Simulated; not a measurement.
# Br4Be2, PBE: a self-consistent calculation at fixed positions

Program: an electronic-structure code (development build), plane waves with its own PAW datasets. The cell is a known structure type with other elements put in, at an estimated volume. It was generated, and needn't be a real material.

## Input

Lengths are in Å, energies in eV and positions fractional. Keys for the starting density, mixing and convergence are left out.

```yaml
crystal:
  lattice:
    - [0.0, 0.0, 5.466438]
    - [5.527095, 0.0, 0.0]
    - [2.763547, 5.128119, -2.733219]
  atoms:
    - { symbol: Br, position: [0.11171, 0.09529, 0.22342] }
    - { symbol: Br, position: [0.88829, 0.90471, 0.77658] }
    - { symbol: Br, position: [0.38829, 0.31871, 0.77658] }
    - { symbol: Br, position: [0.61171, 0.68129, 0.22342] }
    - { symbol: Be, position: [0.25, 0.0, 0.0] }
    - { symbol: Be, position: [0.75, 0.0, 0.0] }
kpoints:
  mp_grid: { grid: [4, 4, 4], shift: [0.0, 0.0, 0.0] }
magnetization:
  spin_polarized: false
scf:
  occupations: { method: fermi_dirac }
  lower_state_search: "off"
hamiltonian:
  pseudopotentials: { kind: paw }
  xc: pbe
basis:
  ecutwfc: 420
```

## Result

- Free energy: -11324.1488 eV per cell, -1887.3581 eV per atom (its zero depends on the PAW datasets)
- Energy extrapolated to zero smearing: -11324.1488 eV per cell
- Valence electrons: 32
- k-points at the start of the run: 18
- Spin: not polarised

Electrons near each atom are the smooth valence density's integral over a sphere (radii in Å: Br 1.40, Be 1.31). The spheres may overlap, only waves up to 11 Å⁻¹ are summed, and the values aren't ionic charges.

| Atom | Electrons |
|---|---|
| Br 1 | 6.23 |
| Br 2 | 6.23 |
| Br 3 | 6.23 |
| Br 4 | 6.23 |
| Be 5 | 2.55 |
| Be 6 | 2.55 |

Long-wave Fourier components of the smooth valence density, as its integral over the cell times exp(-iG·r), in electrons:

| h k l | d, Å | Re | Im |
|---|---|---|---|
| 0 0 1 | 5.128 | 5.95 | 0.00 |
| 0 1 0 | 4.866 | 6.40 | 0.00 |
| 0 1 1 | 4.866 | 6.40 | 0.00 |
| 1 1 -1 | 3.098 | 11.5 | 0.00 |
| 1 -1 0 | 3.098 | 11.5 | 0.00 |
| 1 1 1 | 3.098 | -11.5 | 0.00 |
| 1 -1 -2 | 3.098 | -11.5 | 0.00 |
| 0 1 -1 | 2.908 | -0.62 | 0.00 |
| 0 1 2 | 2.908 | -0.62 | 0.00 |
| 0 2 1 | 2.764 | -7.23 | 0.00 |
| 2 0 -1 | 2.733 | 8.82 | 0.00 |
| 0 0 2 | 2.564 | -6.79 | 0.00 |
| 0 2 0 | 2.433 | -0.57 | 0.00 |
| 0 2 2 | 2.433 | -0.57 | 0.00 |

This state isn't known to be the ground state.
